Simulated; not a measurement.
# SiHg, r2SCAN: a self-consistent calculation at fixed positions

Program: an electronic-structure code (development build), plane waves with its own PAW datasets. The cell is a known structure type with other elements put in, at an estimated volume. It was generated, and needn't be a real material.

## Input

Lengths are in Å, energies in eV and positions fractional. Keys for the starting density, mixing and convergence are left out.

```yaml
crystal:
  lattice:
    - [0.0, 2.890545, 2.890545]
    - [2.890545, 0.0, 2.890545]
    - [2.890545, 2.890545, 0.0]
  atoms:
    - { symbol: Si, position: [0.0, 0.0, 0.0] }
    - { symbol: Hg, position: [0.5, 0.5, 0.5] }
kpoints:
  mp_grid: { grid: [5, 5, 5], shift: [0.0, 0.0, 0.0] }
magnetization:
  spin_polarized: false
scf:
  occupations: { method: cold, width: 0.0895 }
  lower_state_search: "off"
hamiltonian:
  pseudopotentials: { kind: paw }
  xc: r2scan
basis:
  ecutwfc: 500
```

## Result

- Free energy: -14465.5529 eV per cell, -7232.7765 eV per atom (its zero depends on the PAW datasets)
- Energy extrapolated to zero smearing: -14465.5529 eV per cell
- Valence electrons: 24
- k-points at the start of the run: 10
- Spin: not polarised

Electrons near each atom are the smooth valence density's integral over a sphere (radii in Å: Si 1.40, Hg 1.40). The spheres may overlap, only waves up to 11 Å⁻¹ are summed, and the values aren't ionic charges.

| Atom | Electrons |
|---|---|
| Si 1 | 2.83 |
| Hg 2 | 18.58 |

Long-wave Fourier components of the smooth valence density, as its integral over the cell times exp(-iG·r), in electrons:

| h k l | d, Å | Re | Im |
|---|---|---|---|
| 0 0 1 | 3.338 | -12.3 | 0.00 |
| 0 1 0 | 3.338 | -12.3 | 0.00 |
| 1 0 0 | 3.338 | -12.3 | 0.00 |
| 1 1 1 | 3.338 | -12.3 | 0.00 |
| 0 1 1 | 2.890 | 12.9 | 0.00 |
| 1 0 1 | 2.890 | 12.9 | 0.00 |
| 1 1 0 | 2.890 | 12.9 | 0.00 |
| 0 1 -1 | 2.044 | 8.07 | 0.00 |
| 1 0 -1 | 2.044 | 8.07 | 0.00 |
| 1 1 2 | 2.044 | 8.07 | 0.00 |
| 1 2 1 | 2.044 | 8.07 | 0.00 |
| 1 -1 0 | 2.044 | 8.07 | 0.00 |
| 2 1 1 | 2.044 | 8.07 | 0.00 |
| 0 2 1 | 1.743 | -6.18 | 0.00 |

This state isn't known to be the ground state.
